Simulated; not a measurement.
# Cd8InH2Rb, r2SCAN: a self-consistent calculation at fixed positions

Program: an electronic-structure code (development build), plane waves with its own PAW datasets. The cell is a known structure type with other elements put in, at an estimated volume. It was generated, and needn't be a real material.

## Input

Lengths are in Å, energies in eV and positions fractional. Keys for the starting density, mixing and convergence are left out.

```yaml
crystal:
  lattice:
    - [6.88819, 0.0, 0.0]
    - [-3.444095, 5.96535, 0.0]
    - [0.0, 0.0, 8.961724]
  atoms:
    - { symbol: Cd, position: [0.3333, 0.6667, 0.5] }
    - { symbol: Cd, position: [0.6667, 0.3333, 0.5] }
    - { symbol: In, position: [0.0, 0.0, 0.0] }
    - { symbol: H, position: [0.3333, 0.6667, 0.244] }
    - { symbol: H, position: [0.6667, 0.3333, 0.756] }
    - { symbol: Cd, position: [0.16, 0.84, 0.19] }
    - { symbol: Cd, position: [0.16, 0.32, 0.19] }
    - { symbol: Cd, position: [0.68, 0.84, 0.19] }
    - { symbol: Cd, position: [0.84, 0.16, 0.81] }
    - { symbol: Cd, position: [0.32, 0.16, 0.81] }
    - { symbol: Cd, position: [0.84, 0.68, 0.81] }
    - { symbol: Rb, position: [0.0, 0.0, 0.5] }
kpoints:
  mp_grid: { grid: [3, 3, 2], shift: [0.0, 0.0, 0.5] }
magnetization:
  spin_polarized: false
scf:
  occupations: { method: fermi_dirac }
  lower_state_search: "off"
hamiltonian:
  pseudopotentials: { kind: paw }
  xc: r2scan
basis:
  ecutwfc: 500
```

## Result

- Free energy: -75060.0808 eV per cell, -6255.0067 eV per atom (its zero depends on the PAW datasets)
- Energy extrapolated to zero smearing: -75059.9769 eV per cell
- Valence electrons: 184
- k-points at the start of the run: 6
- Spin: not polarised

Electrons near each atom are the smooth valence density's integral over a sphere (radii in Å: Cd 1.40, In 1.40, H 0.66, Rb 1.40). The spheres may overlap, only waves up to 11 Å⁻¹ are summed, and the values aren't ionic charges.

| Atom | Electrons |
|---|---|
| Cd 1 | 18.61 |
| Cd 2 | 18.61 |
| In 3 | 11.97 |
| H 4 | 0.60 |
| H 5 | 0.60 |
| Cd 6 | 18.74 |
| Cd 7 | 18.74 |
| Cd 8 | 18.74 |
| Cd 9 | 18.74 |
| Cd 10 | 18.74 |
| Cd 11 | 18.74 |
| Rb 12 | 7.50 |

Long-wave Fourier components of the smooth valence density, as its integral over the cell times exp(-iG·r), in electrons:

| h k l | d, Å | Re | Im |
|---|---|---|---|
| 0 0 1 | 8.962 | 7.96 | 0.00 |
| 0 1 0 | 5.965 | 22.5 | 0.00 |
| 1 0 0 | 5.965 | 22.5 | 0.00 |
| 1 -1 0 | 5.965 | 22.4 | 0.00 |
| 0 1 1 | 4.966 | 55.3 | 0.00 |
| 0 1 -1 | 4.966 | 2.92 | 0.00 |
| 1 0 1 | 4.966 | 2.92 | 0.00 |
| 1 0 -1 | 4.966 | 55.3 | 0.00 |
| 1 -1 1 | 4.966 | 55.3 | 0.00 |
| 1 -1 -1 | 4.966 | 2.94 | 0.00 |
| 0 0 2 | 4.481 | -24.8 | 0.00 |
| 0 1 2 | 3.583 | 1.58 | 0.00 |
| 0 1 -2 | 3.583 | -30.7 | 0.00 |
| 1 0 2 | 3.583 | -30.7 | 0.00 |

This state isn't known to be the ground state.
